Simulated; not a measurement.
# Ir6Cd2, PBE: a self-consistent calculation at fixed positions

Program: an electronic-structure code (development build), plane waves with its own PAW datasets. The cell is a known structure type with other elements put in, then strained and with its atoms displaced. It was generated, and needn't be a real material.

## Input

Lengths are in Å, energies in eV and positions fractional. Keys for the starting density, mixing and convergence are left out.

```yaml
crystal:
  lattice:
    - [-0.20765, 0.001258, 6.442222]
    - [4.720654, -3.399503, 3.053194]
    - [5.060244, 3.585827, -3.387593]
  atoms:
    - { symbol: Ir, position: [0.464508, 0.086587, 0.497835] }
    - { symbol: Ir, position: [0.996737, 0.968217, 0.537495] }
    - { symbol: Ir, position: [0.566596, 0.516624, 0.020854] }
    - { symbol: Ir, position: [0.923081, 0.558714, 0.93886] }
    - { symbol: Cd, position: [0.448439, 0.978621, 0.967335] }
    - { symbol: Ir, position: [0.527126, 0.441316, 0.499224] }
    - { symbol: Ir, position: [0.985472, 0.474035, 0.506098] }
    - { symbol: Cd, position: [0.007335, 0.033803, 0.061003] }
kpoints:
  mp_grid: { grid: [4, 3, 3], shift: [0.0, 0.5, 0.5] }
magnetization:
  spin_polarized: false
scf:
  occupations: { method: fermi_dirac }
  lower_state_search: "off"
hamiltonian:
  pseudopotentials: { kind: paw }
  xc: pbe
basis:
  ecutwfc: 420
```

## Result

- Free energy: -88103.9286 eV per cell, -11012.9911 eV per atom (its zero depends on the PAW datasets)
- Energy extrapolated to zero smearing: -88103.6011 eV per cell
- Valence electrons: 142
- k-points at the start of the run: 19
- Spin: not polarised

Electrons near each atom are the smooth valence density's integral over a sphere (radii in Å: Ir 1.40, Cd 1.40). The spheres may overlap, only waves up to 11 Å⁻¹ are summed, and the values aren't ionic charges.

| Atom | Electrons |
|---|---|
| Ir 1 | 15.43 |
| Ir 2 | 15.31 |
| Ir 3 | 15.41 |
| Ir 4 | 15.33 |
| Cd 5 | 18.54 |
| Ir 6 | 15.39 |
| Ir 7 | 15.29 |
| Cd 8 | 18.47 |

Long-wave Fourier components of the smooth valence density, as its integral over the cell times exp(-iG·r), in electrons:

| h k l | d, Å | Re | Im |
|---|---|---|---|
| 0 0 1 | 5.784 | 3.81 | 4.25 |
| 0 1 0 | 5.580 | 5.52 | -6.77 |
| 1 0 -1 | 5.542 | -0.34 | 4.20 |
| 1 1 0 | 5.214 | -0.04 | -13.9 |
| 0 1 1 | 4.880 | 3.65 | 13.3 |
| 1 0 0 | 4.736 | 0.99 | 6.54 |
| 1 1 -1 | 4.725 | 0.13 | -12.8 |
| 1 0 -2 | 3.528 | -4.99 | 16.8 |
| 0 1 -1 | 3.491 | 11.4 | 16.4 |
| 1 -1 -1 | 3.439 | -2.53 | 13.2 |
| 1 1 1 | 3.360 | -1.27 | -32.5 |
| 1 2 0 | 3.275 | 6.22 | 0.43 |
| 2 1 -1 | 3.216 | 8.67 | 14.8 |
| 0 1 2 | 2.993 | -0.31 | -16.5 |

This state isn't known to be the ground state.
